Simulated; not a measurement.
# Cd2C4N4, a composed functional: a self-consistent calculation at fixed positions

Program: an electronic-structure code (development build), plane waves with its own PAW datasets. The cell matches entry 4124709 of the Crystallography Open Database, at 0.980 times its volume per atom.

## Input

Lengths are in Å, energies in eV and positions fractional. Keys for the starting density, mixing and convergence are left out.

```yaml
crystal:
  lattice:
    - [6.259102, 0.0, 0.0]
    - [0.0, 6.259102, 0.0]
    - [0.0, 0.0, 6.259102]
  atoms:
    - { symbol: Cd, position: [0.5, 0.5, 0.5] }
    - { symbol: C, position: [0.1923, 0.1923, 0.1923] }
    - { symbol: C, position: [0.1923, 0.8077, 0.8077] }
    - { symbol: C, position: [0.8077, 0.8077, 0.1923] }
    - { symbol: C, position: [0.8077, 0.1923, 0.8077] }
    - { symbol: Cd, position: [0.0, 0.0, 0.0] }
    - { symbol: "N", position: [0.2988, 0.2988, 0.2988] }
    - { symbol: "N", position: [0.2988, 0.7012, 0.7012] }
    - { symbol: "N", position: [0.7012, 0.7012, 0.2988] }
    - { symbol: "N", position: [0.7012, 0.2988, 0.7012] }
kpoints:
  mp_grid: { grid: [2, 2, 2], shift: [0, 0, 0] }
magnetization:
  spin_polarized: false
scf:
  occupations: { method: cold, width: 0.039 }
hamiltonian:
  pseudopotentials: { kind: paw }
  xc:
    exchange: pbe
    correlation: pbe
    exx: { coeff: 0.364, omega: 0.338 }
basis:
  ecutwfc: 420
```

## Result

The hybrid ran on the mesh above. Its free energy and density were then corrected to a 3×3×3 mesh, by adding the change that a PBE run showed between the two meshes.

- Free energy: -19054.1946 eV per cell, -1905.4195 eV per atom (its zero depends on the PAW datasets)
- Valence electrons: 76
- k-points at the start of the run: 4
- Spin: not polarised

Electrons near each atom are the smooth valence density's integral over a sphere (radii in Å: Cd 1.40, C 1.06, N 1.02). The spheres may overlap, only waves up to 11 Å⁻¹ are summed, and the values aren't ionic charges.

| Atom | Electrons |
|---|---|
| Cd 1 | 18.77 |
| C 2 | 4.63 |
| C 3 | 4.63 |
| C 4 | 4.63 |
| C 5 | 4.63 |
| Cd 6 | 19.30 |
| N 7 | 5.38 |
| N 8 | 5.38 |
| N 9 | 5.38 |
| N 10 | 5.38 |

Long-wave Fourier components of the smooth valence density, as the integral over the cell of the density times exp(-iG·r), in electrons:

| h k l | d, Å | Re | Im |
|---|---|---|---|
| 0 0 1 | 6.259 | -0.49 | 0.00 |
| 0 1 0 | 6.259 | -0.49 | 0.00 |
| 1 0 0 | 6.259 | -0.49 | 0.00 |
| 0 1 1 | 4.426 | 35.6 | 0.00 |
| 0 1 -1 | 4.426 | 35.6 | 0.00 |
| 1 0 1 | 4.426 | 35.6 | 0.00 |
| 1 0 -1 | 4.426 | 35.6 | 0.00 |
| 1 1 0 | 4.426 | 35.6 | 0.00 |
| 1 -1 0 | 4.426 | 35.6 | 0.00 |
| 1 1 1 | 3.614 | 0.20 | 22.1 |
| 1 1 -1 | 3.614 | 0.20 | -22.1 |
| 1 -1 1 | 3.614 | 0.20 | -22.1 |
| 1 -1 -1 | 3.614 | 0.20 | 22.1 |
| 0 0 2 | 3.130 | 9.35 | 0.00 |

This state isn't known to be the ground state.
